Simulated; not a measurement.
# Sn2Tb2F12, r2SCAN: a self-consistent calculation at fixed positions

Program: an electronic-structure code (development build), plane waves with its own PAW datasets. The cell is a known structure type with other elements put in, at an estimated volume. It was generated, and needn't be a real material.

## Input

Lengths are in Å, energies in eV and positions fractional. Keys for the starting density, mixing and convergence are left out.

```yaml
crystal:
  lattice:
    - [6.910118, 0.0, 0.0]
    - [0.0, 5.487105, 0.0]
    - [-3.000376, 0.0, 6.664007]
  atoms:
    - { symbol: Sn, position: [0.75, 0.031, 0.25] }
    - { symbol: Sn, position: [0.25, 0.969, 0.75] }
    - { symbol: Tb, position: [0.75, 0.48265, 0.75] }
    - { symbol: Tb, position: [0.25, 0.51735, 0.25] }
    - { symbol: F, position: [0.6795, 0.205, 0.9173] }
    - { symbol: F, position: [0.8205, 0.205, 0.5827] }
    - { symbol: F, position: [0.3205, 0.795, 0.0827] }
    - { symbol: F, position: [0.1795, 0.795, 0.4173] }
    - { symbol: F, position: [0.9184, 0.6849, 0.0332] }
    - { symbol: F, position: [0.5816, 0.6849, 0.4668] }
    - { symbol: F, position: [0.0816, 0.3151, 0.9668] }
    - { symbol: F, position: [0.4184, 0.3151, 0.5332] }
    - { symbol: F, position: [0.5101, 0.6842, 0.8082] }
    - { symbol: F, position: [0.9899, 0.6842, 0.6918] }
    - { symbol: F, position: [0.4899, 0.3158, 0.1918] }
    - { symbol: F, position: [0.0101, 0.3158, 0.3082] }
kpoints:
  mp_grid: { grid: [3, 4, 3], shift: [0.5, 0.5, 0.0] }
magnetization:
  spin_polarized: false
scf:
  occupations: { method: gaussian, width: 0.0108 }
  lower_state_search: standard
hamiltonian:
  pseudopotentials: { kind: paw }
  xc: r2scan
basis:
  ecutwfc: 500
```

## Result

- Free energy: -41710.2735 eV per cell, -2606.8921 eV per atom (its zero depends on the PAW datasets)
- Energy extrapolated to zero smearing: -41710.2729 eV per cell
- Valence electrons: 150
- k-points at the start of the run: 18 (the crystal's symmetry wasn't imposed)
- Spin: not polarised

Electrons near each atom are the smooth valence density's integral over a sphere (radii in Å: Sn 1.40, Tb 1.40, F 0.96). The spheres may overlap, only waves up to 11 Å⁻¹ are summed, and the values aren't ionic charges.

| Atom | Electrons |
|---|---|
| Sn 1 | 11.67 |
| Sn 2 | 11.67 |
| Tb 3 | 16.87 |
| Tb 4 | 16.87 |
| F 5 | 6.70 |
| F 6 | 6.70 |
| F 7 | 6.70 |
| F 8 | 6.70 |
| F 9 | 6.72 |
| F 10 | 6.72 |
| F 11 | 6.72 |
| F 12 | 6.72 |
| F 13 | 6.71 |
| F 14 | 6.72 |
| F 15 | 6.71 |
| F 16 | 6.72 |

Long-wave Fourier components of the smooth valence density, as its integral over the cell times exp(-iG·r), in electrons:

| h k l | d, Å | Re | Im |
|---|---|---|---|
| 1 0 0 | 6.301 | -0.02 | 0.00 |
| 1 0 -1 | 5.960 | 23.2 | 0.00 |
| 0 1 0 | 5.487 | -22.9 | 0.00 |
| 0 1 1 | 4.236 | -5.43 | 0.00 |
| 0 1 -1 | 4.236 | 5.47 | 0.00 |
| 1 1 0 | 4.138 | 15.7 | 0.00 |
| 1 -1 0 | 4.138 | -15.7 | 0.00 |
| 1 1 -1 | 4.037 | -50.1 | 0.00 |
| 1 -1 -1 | 4.037 | -50.2 | 0.00 |
| 1 0 1 | 3.856 | -14.7 | 0.00 |
| 2 0 -1 | 3.447 | -0.03 | 0.00 |
| 0 0 2 | 3.332 | -26.1 | 0.00 |
| 1 1 1 | 3.155 | 29.9 | 0.00 |
| 1 -1 1 | 3.155 | 30.0 | 0.00 |

This state isn't known to be the ground state.
